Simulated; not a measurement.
# Se6Tl6B2, a composed functional: a self-consistent calculation at fixed positions

Program: an electronic-structure code (development build), plane waves with its own PAW datasets. The cell is a known structure type with other elements put in, at an estimated volume. It was generated, and needn't be a real material.

## Input

Lengths are in Å, energies in eV and positions fractional. Keys for the starting density, mixing and convergence are left out.

```yaml
crystal:
  lattice:
    - [5.541259, 0.0, 0.0]
    - [0.0, 9.872275, 0.0]
    - [-0.963002, 0.0, 6.741078]
  atoms:
    - { symbol: Se, position: [0.6772, 0.25, 0.4384] }
    - { symbol: Se, position: [0.3228, 0.75, 0.5616] }
    - { symbol: Tl, position: [0.7298, 0.5553, 0.329] }
    - { symbol: Tl, position: [0.2702, 0.0553, 0.671] }
    - { symbol: Tl, position: [0.2702, 0.4447, 0.671] }
    - { symbol: Tl, position: [0.7298, 0.9447, 0.329] }
    - { symbol: B, position: [0.396, 0.25, 0.254] }
    - { symbol: B, position: [0.604, 0.75, 0.746] }
    - { symbol: Se, position: [0.2461, 0.0858, 0.1722] }
    - { symbol: Se, position: [0.7539, 0.5858, 0.8278] }
    - { symbol: Se, position: [0.7539, 0.9142, 0.8278] }
    - { symbol: Se, position: [0.2461, 0.4142, 0.1722] }
    - { symbol: Tl, position: [0.8232, 0.25, 0.9746] }
    - { symbol: Tl, position: [0.1768, 0.75, 0.0254] }
kpoints:
  mp_grid: { grid: [4, 2, 3], shift: [0.5, 0.5, 0.0] }
magnetization:
  spin_polarized: false
scf:
  occupations: { method: cold, width: 0.0244 }
  lower_state_search: "off"
hamiltonian:
  pseudopotentials: { kind: paw }
  xc: { exchange: slater, correlation: pbe }
basis:
  ecutwfc: 420
```

## Result

- Free energy: -98668.1987 eV per cell, -7047.7285 eV per atom (its zero depends on the PAW datasets)
- Energy extrapolated to zero smearing: -98668.1987 eV per cell
- Valence electrons: 180
- k-points at the start of the run: 6
- Spin: not polarised

Electrons near each atom are the smooth valence density's integral over a sphere (radii in Å: Se 1.40, Tl 1.40, B 1.15). The spheres may overlap, only waves up to 11 Å⁻¹ are summed, and the values aren't ionic charges.

| Atom | Electrons |
|---|---|
| Se 1 | 15.14 |
| Se 2 | 15.14 |
| Tl 3 | 11.13 |
| Tl 4 | 11.13 |
| Tl 5 | 11.13 |
| Tl 6 | 11.13 |
| B 7 | 3.37 |
| B 8 | 3.37 |
| Se 9 | 15.16 |
| Se 10 | 15.16 |
| Se 11 | 15.16 |
| Se 12 | 15.16 |
| Tl 13 | 11.13 |
| Tl 14 | 11.13 |

Long-wave Fourier components of the smooth valence density, as the integral over the cell of the density times exp(-iG·r), in electrons:

| h k l | d, Å | Re | Im |
|---|---|---|---|
| 0 0 1 | 6.741 | 1.00 | 0.00 |
| 0 1 1 | 5.567 | -25.0 | 0.00 |
| 0 1 -1 | 5.567 | 25.0 | 0.00 |
| 1 0 0 | 5.486 | -10.8 | 0.00 |
| 0 2 0 | 4.936 | 4.89 | 0.00 |
| 1 1 0 | 4.795 | -1.80 | 0.00 |
| 1 -1 0 | 4.795 | 1.80 | 0.00 |
| 1 0 -1 | 4.584 | 32.2 | 0.00 |
| 1 1 -1 | 4.158 | -18.5 | 0.00 |
| 1 -1 -1 | 4.158 | 18.5 | 0.00 |
| 1 0 1 | 3.988 | 10.6 | 0.00 |
| 0 2 1 | 3.983 | 4.52 | 0.00 |
| 0 2 -1 | 3.983 | 4.52 | 0.00 |
| 1 1 1 | 3.697 | -5.91 | 0.00 |

This state isn't known to be the ground state.
